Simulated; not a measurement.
# HoIn, a composed functional: a self-consistent calculation at fixed positions

Program: an electronic-structure code (development build), plane waves with its own PAW datasets. The cell is strained, with displaced atoms. It was generated, and needn't be a real material.

## Input

Lengths are in Å, energies in eV and positions fractional. Keys for the starting density, mixing and convergence are left out.

```yaml
crystal:
  lattice:
    - [3.915156, 0.089509, -0.049097]
    - [0.089509, 3.849574, -0.026435]
    - [-0.049097, -0.026435, 3.835474]
  atoms:
    - { symbol: Ho, position: [0.012023, 0.046895, 0.9877] }
    - { symbol: In, position: [0.547634, 0.496452, 0.531091] }
kpoints:
  mp_grid: { grid: [5, 5, 5], shift: [0.0, 0.5, 0.5] }
magnetization:
  spin_polarized: false
scf:
  occupations: { method: gaussian, width: 0.07 }
  lower_state_search: standard
hamiltonian:
  pseudopotentials: { kind: paw }
  xc: { exchange: r2scan, correlation: pbe }
basis:
  ecutwfc: 500
```

## Result

- Free energy: -16938.2561 eV per cell, -8469.1281 eV per atom (its zero depends on the PAW datasets)
- Energy extrapolated to zero smearing: -16938.2149 eV per cell
- Valence electrons: 34
- k-points at the start of the run: 63
- Spin: not polarised

Electrons near each atom are the smooth valence density's integral over a sphere (radii in Å: Ho 1.40, In 1.40). The spheres may overlap, only waves up to 11 Å⁻¹ are summed, and the values aren't ionic charges.

| Atom | Electrons |
|---|---|
| Ho 1 | 18.84 |
| In 2 | 11.47 |

Long-wave Fourier components of the smooth valence density, as its integral over the cell times exp(-iG·r), in electrons:

| h k l | d, Å | Re | Im |
|---|---|---|---|
| 1 0 0 | 3.911 | 6.84 | 1.57 |
| 0 1 0 | 3.846 | 5.75 | -4.77 |
| 0 0 1 | 3.834 | 6.55 | 3.00 |
| 1 1 0 | 2.807 | 18.8 | -6.62 |
| 1 0 -1 | 2.773 | 19.6 | -2.68 |
| 0 1 -1 | 2.733 | 18.5 | -3.10 |
| 1 0 1 | 2.705 | 18.5 | -3.22 |
| 0 1 1 | 2.698 | 19.0 | -3.87 |
| 1 -1 0 | 2.682 | 18.6 | 0.57 |
| 1 1 -1 | 2.295 | 4.34 | -4.32 |
| 1 1 1 | 2.236 | 5.46 | -0.63 |
| 1 -1 -1 | 2.206 | 5.21 | 2.18 |
| 1 -1 1 | 2.189 | 5.49 | 5.70 |
| 2 0 0 | 1.956 | 12.9 | -3.98 |

This state isn't known to be the ground state.
